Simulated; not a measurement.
# Mg2Ti2O6, PBE: a self-consistent calculation at fixed positions

Program: an electronic-structure code (development build), plane waves with its own PAW datasets. The cell is disordered. It was generated, and needn't be a real material.

## Input

Lengths are in Å, energies in eV and positions fractional. Keys for the starting density, mixing and convergence are left out.

```yaml
crystal:
  lattice:
    - [4.124673, 0.025867, 0.052336]
    - [-0.016949, 5.281519, -0.125271]
    - [0.129345, -0.113469, 4.783123]
  atoms:
    - { symbol: Mg, position: [0.456077, 0.878435, 0.730915] }
    - { symbol: Mg, position: [0.501618, 0.530077, 0.156554] }
    - { symbol: Ti, position: [0.77362, 0.99583, 0.243251] }
    - { symbol: Ti, position: [0.984639, 0.569248, 0.52868] }
    - { symbol: O, position: [0.206964, 0.314536, 0.877496] }
    - { symbol: O, position: [0.279503, 0.104074, 0.111565] }
    - { symbol: O, position: [0.492635, 0.475063, 0.712343] }
    - { symbol: O, position: [0.955702, 0.969976, 0.716989] }
    - { symbol: O, position: [0.806691, 0.313228, 0.865103] }
    - { symbol: O, position: [0.190639, 0.177451, 0.559139] }
kpoints:
  mp_grid: { grid: [5, 4, 4], shift: [0.5, 0.5, 0.5] }
magnetization:
  spin_polarized: false
scf:
  occupations: { method: fermi_dirac }
  lower_state_search: "off"
hamiltonian:
  pseudopotentials: { kind: paw }
  xc: pbe
basis:
  ecutwfc: 420
```

## Result

- Free energy: -12234.9653 eV per cell, -1223.4965 eV per atom (its zero depends on the PAW datasets)
- Energy extrapolated to zero smearing: -12234.8491 eV per cell
- Valence electrons: 80
- k-points at the start of the run: 40
- Spin: not polarised

Electrons near each atom are the smooth valence density's integral over a sphere (radii in Å: Mg 1.40, Ti 1.40, O 0.95). The spheres may overlap, only waves up to 11 Å⁻¹ are summed, and the values aren't ionic charges.

| Atom | Electrons |
|---|---|
| Mg 1 | 9.54 |
| Mg 2 | 9.40 |
| Ti 3 | 10.76 |
| Ti 4 | 10.97 |
| O 5 | 5.65 |
| O 6 | 5.59 |
| O 7 | 5.68 |
| O 8 | 5.63 |
| O 9 | 5.61 |
| O 10 | 5.60 |

Long-wave Fourier components of the smooth valence density, as the integral over the cell of the density times exp(-iG·r), in electrons:

| h k l | d, Å | Re | Im |
|---|---|---|---|
| 0 1 0 | 5.277 | 1.06 | -5.67 |
| 0 0 1 | 4.777 | -1.27 | 9.87 |
| 1 0 0 | 4.122 | -1.79 | -0.91 |
| 0 1 -1 | 3.628 | 0.00 | -5.36 |
| 0 1 1 | 3.460 | 2.75 | -9.48 |
| 1 1 0 | 3.256 | -1.92 | -3.62 |
| 1 -1 0 | 3.241 | 10.2 | 6.32 |
| 1 0 1 | 3.184 | -3.87 | 2.28 |
| 1 0 -1 | 3.061 | -16.9 | -2.27 |
| 1 -1 1 | 2.761 | 6.71 | -3.40 |
| 1 1 1 | 2.693 | 17.2 | -6.03 |
| 1 1 -1 | 2.688 | -1.17 | -0.39 |
| 0 2 0 | 2.639 | 17.8 | 0.90 |
| 1 -1 -1 | 2.610 | 4.07 | 9.39 |

This state isn't known to be the ground state.
